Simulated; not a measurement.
# Cs2CdCl4, PBE: a self-consistent calculation at fixed positions

Program: an electronic-structure code (development build), plane waves with its own PAW datasets. The cell is strained, with displaced atoms. It was generated, and needn't be a real material.

## Input

Lengths are in Å, energies in eV and positions fractional. Keys for the starting density, mixing and convergence are left out.

```yaml
crystal:
  lattice:
    - [0.048075, 5.099576, -0.024882]
    - [5.248766, 0.048075, 0.05321]
    - [2.563041, 2.61375, -8.468115]
  atoms:
    - { symbol: Cs, position: [0.324284, 0.388484, 0.285592] }
    - { symbol: Cs, position: [0.633397, 0.58671, 0.727743] }
    - { symbol: Cd, position: [0.953446, 0.983328, 0.005129] }
    - { symbol: Cl, position: [0.137009, 0.170085, 0.672698] }
    - { symbol: Cl, position: [0.820214, 0.874678, 0.300223] }
    - { symbol: Cl, position: [0.485913, 0.012992, 0.00136] }
    - { symbol: Cl, position: [0.000855, 0.462216, 0.006555] }
kpoints:
  mp_grid: { grid: [4, 4, 2], shift: [0.0, 0.5, 0.5] }
magnetization:
  spin_polarized: false
scf:
  occupations: { method: methfessel_paxton, width: 0.0655 }
  lower_state_search: "off"
hamiltonian:
  pseudopotentials: { kind: paw }
  xc: pbe
basis:
  ecutwfc: 420
```

## Result

- Free energy: -23925.0826 eV per cell, -3417.8689 eV per atom (its zero depends on the PAW datasets)
- Energy extrapolated to zero smearing: -23925.0826 eV per cell
- Valence electrons: 66
- k-points at the start of the run: 16
- Spin: not polarised

Electrons near each atom are the smooth valence density's integral over a sphere (radii in Å: Cs 1.40, Cd 1.40, Cl 1.28). The spheres may overlap, only waves up to 11 Å⁻¹ are summed, and the values aren't ionic charges.

| Atom | Electrons |
|---|---|
| Cs 1 | 6.70 |
| Cs 2 | 6.70 |
| Cd 3 | 18.68 |
| Cl 4 | 6.20 |
| Cl 5 | 6.23 |
| Cl 6 | 6.29 |
| Cl 7 | 6.26 |

Long-wave Fourier components of the smooth valence density, as its integral over the cell times exp(-iG·r), in electrons:

| h k l | d, Å | Re | Im |
|---|---|---|---|
| 0 0 1 | 8.481 | 23.9 | -1.23 |
| 0 1 0 | 5.042 | 14.2 | -1.71 |
| 0 1 1 | 4.984 | 17.6 | -0.84 |
| 1 0 1 | 4.896 | 14.2 | 4.27 |
| 1 0 0 | 4.870 | 15.7 | 4.26 |
| 0 0 2 | 4.240 | 9.61 | -1.98 |
| 0 1 -1 | 3.886 | 12.8 | 3.31 |
| 0 1 2 | 3.808 | 14.5 | -0.90 |
| 1 0 2 | 3.805 | 13.3 | 0.33 |
| 1 0 -1 | 3.768 | 13.1 | 5.52 |
| 1 1 1 | 3.692 | 22.4 | 6.66 |
| 1 -1 0 | 3.623 | 22.3 | 5.97 |
| 1 1 0 | 3.394 | 2.06 | 4.59 |
| 1 1 2 | 3.376 | -0.61 | 3.24 |

This state isn't known to be the ground state.
